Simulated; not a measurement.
# Pd12Na4, PBEsol: a self-consistent calculation at fixed positions

Program: an electronic-structure code (development build), plane waves with its own PAW datasets. The cell is a slab in vacuum. It was generated, and needn't be a real material.

## Input

Lengths are in Å, energies in eV and positions fractional. Keys for the starting density, mixing and convergence are left out.

```yaml
crystal:
  lattice:
    - [3.905359, 0.0, 0.0]
    - [-0.044842, -4.073541, 0.0]
    - [0.0, 0.0, 30.83478057]
  atoms:
    - { symbol: Pd, position: [0.948918, 0.577258, 0.34611888] }
    - { symbol: Pd, position: [0.968564, 0.600318, 0.4783135] }
    - { symbol: Pd, position: [0.971766, 0.624827, 0.60201457] }
    - { symbol: Pd, position: [0.926056, 0.793836, 0.72433726] }
    - { symbol: Pd, position: [0.476823, 0.525902, 0.27895927] }
    - { symbol: Pd, position: [0.357021, 0.569762, 0.41021329] }
    - { symbol: Pd, position: [0.470752, 0.628435, 0.52990615] }
    - { symbol: Pd, position: [0.414703, 0.770319, 0.67691428] }
    - { symbol: Pd, position: [0.50242, 0.066235, 0.34593814] }
    - { symbol: Pd, position: [0.385275, 0.183749, 0.47347553] }
    - { symbol: Pd, position: [0.377016, 0.147526, 0.60968961] }
    - { symbol: Pd, position: [0.409756, 0.293019, 0.72411316] }
    - { symbol: Na, position: [0.014964, 0.016241, 0.27566274] }
    - { symbol: Na, position: [0.974981, 0.051371, 0.40555926] }
    - { symbol: Na, position: [0.984268, 0.115972, 0.54255169] }
    - { symbol: Na, position: [0.868769, 0.280065, 0.66232086] }
kpoints:
  mp_grid: { grid: [5, 5, 1], shift: [0.0, 0.5, 0.0] }
magnetization:
  spin_polarized: false
scf:
  occupations: { method: fermi_dirac, width: 0.0419 }
  lower_state_search: "off"
hamiltonian:
  pseudopotentials: { kind: paw }
  xc: pbesol
efield:
  axis: 3
  dipole_correction: true
basis:
  ecutwfc: 420
```

## Result

- Free energy: -88775.8146 eV per cell, -5548.4884 eV per atom (its zero depends on the PAW datasets)
- Energy extrapolated to zero smearing: -88775.7599 eV per cell
- Valence electrons: 252
- k-points at the start of the run: 13
- Spin: not polarised

Electrons near each atom are the smooth valence density's integral over a sphere (radii in Å: Pd 1.40, Na 1.40). The spheres may overlap, only waves up to 11 Å⁻¹ are summed, and the values aren't ionic charges.

| Atom | Electrons |
|---|---|
| Pd 1 | 17.26 |
| Pd 2 | 17.47 |
| Pd 3 | 17.26 |
| Pd 4 | 17.32 |
| Pd 5 | 17.15 |
| Pd 6 | 17.34 |
| Pd 7 | 17.35 |
| Pd 8 | 17.57 |
| Pd 9 | 17.22 |
| Pd 10 | 17.44 |
| Pd 11 | 17.28 |
| Pd 12 | 17.29 |
| Na 13 | 8.46 |
| Na 14 | 8.81 |
| Na 15 | 8.72 |
| Na 16 | 8.95 |

Long-wave Fourier components of the smooth valence density, as its integral over the cell times exp(-iG·r), in electrons:

| h k l | d, Å | Re | Im |
|---|---|---|---|
| 0 0 1 | 30.835 | -156 | 10.9 |
| 0 0 2 | 15.417 | -8.65 | -1.58 |
| 0 0 3 | 10.278 | 54.8 | -12.8 |
| 0 0 4 | 7.709 | 9.02 | 8.15 |
| 0 0 5 | 6.167 | -41.2 | 6.93 |
| 0 0 6 | 5.139 | 3.45 | -5.52 |
| 0 0 7 | 4.405 | 15.8 | -13.7 |
| 0 1 0 | 4.074 | -22.7 | 11.8 |
| 0 1 1 | 4.038 | 14.7 | 2.86 |
| 0 1 -1 | 4.038 | 19.6 | -15.1 |
| 0 1 2 | 3.938 | -6.88 | -9.80 |
| 0 1 -2 | 3.938 | -9.83 | 2.97 |
| 1 0 0 | 3.905 | -13.9 | -26.0 |
| 1 0 1 | 3.874 | 7.86 | 22.9 |

This state isn't known to be the ground state.
